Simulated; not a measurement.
# Nb3Mn3Si3, PBE: a self-consistent calculation at fixed positions

Program: an electronic-structure code (development build), plane waves with its own PAW datasets. The cell matches entry 1008919 of the Crystallography Open Database, at 0.984 times its volume per atom.

## Input

Lengths are in Å, energies in eV and positions fractional. Keys for the starting density, mixing and convergence are left out.

```yaml
crystal:
  lattice:
    - [6.380537, 0.0, 0.0]
    - [-3.190269, 5.525708, 0.0]
    - [0.0, 0.0, 3.533362]
  atoms:
    - { symbol: Nb, position: [0.589, 0.0, 0.5] }
    - { symbol: Nb, position: [0.411, 0.411, 0.5] }
    - { symbol: Nb, position: [0.0, 0.589, 0.5] }
    - { symbol: Mn, position: [0.242, 0.0, 0.0] }
    - { symbol: Mn, position: [0.758, 0.758, 0.0] }
    - { symbol: Mn, position: [0.0, 0.242, 0.0] }
    - { symbol: Si, position: [0.3333, 0.6667, 0.0] }
    - { symbol: Si, position: [0.6667, 0.3333, 0.0] }
    - { symbol: Si, position: [0.0, 0.0, 0.5] }
kpoints:
  mp_grid: { grid: [3, 3, 5], shift: [0.0, 0.0, 0.0] }
magnetization:
  spin_polarized: false
scf:
  occupations: { method: methfessel_paxton, width: 0.0375 }
  lower_state_search: "off"
hamiltonian:
  pseudopotentials: { kind: paw }
  xc: pbe
basis:
  ecutwfc: 420
```

## Result

- Free energy: -27265.6713 eV per cell, -3029.5190 eV per atom (its zero depends on the PAW datasets)
- Energy extrapolated to zero smearing: -27265.6705 eV per cell
- Valence electrons: 96
- k-points at the start of the run: 12
- Spin: not polarised

Electrons near each atom are the smooth valence density's integral over a sphere (radii in Å: Nb 1.40, Mn 1.40, Si 1.40). The spheres may overlap, only waves up to 11 Å⁻¹ are summed, and the values aren't ionic charges.

| Atom | Electrons |
|---|---|
| Nb 1 | 11.45 |
| Nb 2 | 11.44 |
| Nb 3 | 11.45 |
| Mn 4 | 15.02 |
| Mn 5 | 15.02 |
| Mn 6 | 15.02 |
| Si 7 | 4.00 |
| Si 8 | 4.00 |
| Si 9 | 4.26 |

Long-wave Fourier components of the smooth valence density, as its integral over the cell times exp(-iG·r), in electrons:

| h k l | d, Å | Re | Im |
|---|---|---|---|
| 0 1 0 | 5.526 | 7.38 | 0.00 |
| 1 0 0 | 5.526 | 7.38 | 0.00 |
| 1 -1 0 | 5.526 | 7.37 | 0.00 |
| 0 0 1 | 3.533 | 12.0 | 0.00 |
| 1 1 0 | 3.190 | -14.9 | -6.37 |
| 1 -2 0 | 3.190 | -14.9 | -6.37 |
| 2 -1 0 | 3.190 | -14.9 | 6.37 |
| 0 1 1 | 2.977 | 13.9 | 0.00 |
| 0 1 -1 | 2.977 | 13.9 | 0.00 |
| 1 0 1 | 2.977 | 13.9 | 0.00 |
| 1 0 -1 | 2.977 | 13.9 | 0.00 |
| 1 -1 1 | 2.977 | 13.9 | 0.00 |
| 1 -1 -1 | 2.977 | 13.9 | 0.00 |
| 0 2 0 | 2.763 | 1.69 | 0.00 |

This state isn't known to be the ground state.
